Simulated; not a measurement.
# Mn2Pb2Ge2, PBEsol +U: a self-consistent calculation at fixed positions

Program: an electronic-structure code (development build), plane waves with its own PAW datasets. The cell is a known structure type with other elements put in, at an estimated volume. It was generated, and needn't be a real material.

## Input

Lengths are in Å, energies in eV and positions fractional. Keys for the starting density, mixing and convergence are left out.

```yaml
crystal:
  lattice:
    - [4.380567, 0.0, 0.0]
    - [0.0, 4.380567, 0.0]
    - [0.0, 0.0, 6.640241]
  atoms:
    - { symbol: Mn, position: [0.0, 0.0, 0.0] }
    - { symbol: Mn, position: [0.5, 0.5, 0.0] }
    - { symbol: Pb, position: [0.5, 0.0, 0.727] }
    - { symbol: Pb, position: [0.0, 0.5, 0.273] }
    - { symbol: Ge, position: [0.5, 0.0, 0.28] }
    - { symbol: Ge, position: [0.0, 0.5, 0.72] }
kpoints:
  mp_grid: { grid: [4, 4, 3], shift: [0.0, 0.0, 0.0] }
magnetization:
  spin_polarized: false
scf:
  occupations: { method: tetrahedron }
  lower_state_search: "off"
hamiltonian:
  pseudopotentials: { kind: paw }
  xc: pbesol
  hubbard: { projectors: atomic, sites: [{ species: Mn, l: d, u_eff: 3.15 }] }
basis:
  ecutwfc: 420
```

## Result

- Free energy: -39743.8530 eV per cell, -6623.9755 eV per atom (its zero depends on the PAW datasets)
- Valence electrons: 86
- k-points at the start of the run: 12
- Spin: not polarised

Electrons near each atom are the smooth valence density's integral over a sphere (radii in Å: Mn 1.40, Pb 1.40, Ge 1.40). The spheres may overlap, only waves up to 11 Å⁻¹ are summed, and the values aren't ionic charges.

| Atom | Electrons |
|---|---|
| Mn 1 | 14.23 |
| Mn 2 | 14.23 |
| Pb 3 | 12.10 |
| Pb 4 | 12.10 |
| Ge 5 | 12.71 |
| Ge 6 | 12.71 |

Eigenvalues of the Hubbard occupation matrices (for one spin):

- Mn 1 3d: 0.47 0.53 0.53 0.86 0.91
- Mn 2 3d: 0.47 0.53 0.53 0.86 0.91

Long-wave Fourier components of the smooth valence density, as its integral over the cell times exp(-iG·r), in electrons:

| h k l | d, Å | Re | Im |
|---|---|---|---|
| 0 0 1 | 6.640 | 19.4 | 0.00 |
| 0 1 1 | 3.657 | 0.00 | -3.24 |
| 0 1 -1 | 3.657 | 0.00 | 3.24 |
| 1 0 1 | 3.657 | 0.00 | 3.24 |
| 1 0 -1 | 3.657 | 0.00 | -3.24 |
| 0 0 2 | 3.320 | -12.6 | 0.00 |
| 1 1 0 | 3.098 | -13.8 | 0.00 |
| 1 -1 0 | 3.098 | -13.8 | 0.00 |
| 1 1 1 | 2.807 | 25.4 | 0.00 |
| 1 1 -1 | 2.807 | 25.4 | 0.00 |
| 1 -1 1 | 2.807 | 25.4 | 0.00 |
| 1 -1 -1 | 2.807 | 25.4 | 0.00 |
| 0 1 2 | 2.646 | 0.00 | 2.85 |
| 0 1 -2 | 2.646 | 0.00 | -2.85 |

A later search on this cell and these settings reached a state 15 meV per atom lower, so the state above isn't the ground state.
